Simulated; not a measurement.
# ZrSe2Co2, PBE +U: a self-consistent calculation at fixed positions

Program: an electronic-structure code (development build), plane waves with its own PAW datasets. The cell is a known structure type with other elements put in, then strained and with its atoms displaced. It was generated, and needn't be a real material.

## Input

Lengths are in Å, energies in eV and positions fractional. Keys for the starting density, mixing and convergence are left out.

```yaml
crystal:
  lattice:
    - [-4.0e-06, 3.788309, -0.035959]
    - [3.7632, -4.0e-06, -0.012666]
    - [1.903813, 1.957222, -6.517762]
  atoms:
    - { symbol: Zr, position: [0.000763, 0.001367, 0.987226] }
    - { symbol: Se, position: [0.392507, 0.417749, 0.263607] }
    - { symbol: Se, position: [0.591621, 0.671381, 0.714338] }
    - { symbol: Co, position: [0.837324, 0.354761, 0.475953], spin: 3.0 }
    - { symbol: Co, position: [0.246953, 0.868011, 0.498137], spin: 3.0 }
kpoints:
  mp_grid: { grid: [5, 5, 3], shift: [0.0, 0.5, 0.0] }
magnetization:
  spin_polarized: true
scf:
  occupations: { method: fermi_dirac }
hamiltonian:
  pseudopotentials: { kind: paw }
  xc: pbe
  hubbard:
    projectors: all-electron-ortho-atomic
    sites: [{ species: Co, l: d, u_eff: 6.01 }]
    double_counting: amf
basis:
  ecutwfc: 420
```

## Result

- Free energy: -25378.3574 eV per cell, -5075.6715 eV per atom (its zero depends on the PAW datasets)
- Energy extrapolated to zero smearing: -25378.3341 eV per cell
- Valence electrons: 78
- k-points at the start of the run: 38
- Spin: collinear
- Total spin moment of the cell: about 0.0 μB

Electrons near each atom are the smooth valence density's integral over a sphere (radii in Å: Zr 1.40, Se 1.40, Co 1.39). The spheres may overlap, only waves up to 11 Å⁻¹ are summed, and the values aren't ionic charges. The spin moments are the program's own, from other spheres that don't overlap.

| Atom | Electrons | Spin moment, μB |
|---|---|---|
| Zr 1 | 9.73 | 0.02 |
| Se 2 | 15.47 | 0.01 |
| Se 3 | 15.33 | -0.02 |
| Co 4 | 16.89 | -0.02 |
| Co 5 | 16.90 | 0.00 |

Long-wave Fourier components of the smooth valence density, as its integral over the cell times exp(-iG·r), in electrons:

| h k l | d, Å | Re | Im |
|---|---|---|---|
| 0 0 1 | 6.492 | -25.9 | -2.07 |
| 1 0 1 | 3.655 | -9.64 | 0.26 |
| 0 1 1 | 3.621 | -9.63 | 5.33 |
| 1 0 0 | 3.618 | -5.18 | -3.04 |
| 0 1 0 | 3.608 | -8.36 | 3.91 |
| 0 0 2 | 3.246 | 10.4 | 2.23 |
| 1 0 2 | 2.878 | 28.8 | 4.29 |
| 0 1 2 | 2.849 | 27.6 | -4.04 |
| 0 1 -1 | 2.830 | 21.9 | -6.78 |
| 1 0 -1 | 2.824 | 12.1 | 2.16 |
| 1 -1 0 | 2.670 | 3.50 | -3.06 |
| 1 1 1 | 2.670 | 9.17 | 15.3 |
| 1 1 2 | 2.485 | 11.8 | -14.7 |
| 1 -1 1 | 2.477 | 17.8 | 8.77 |

This state isn't known to be the ground state.
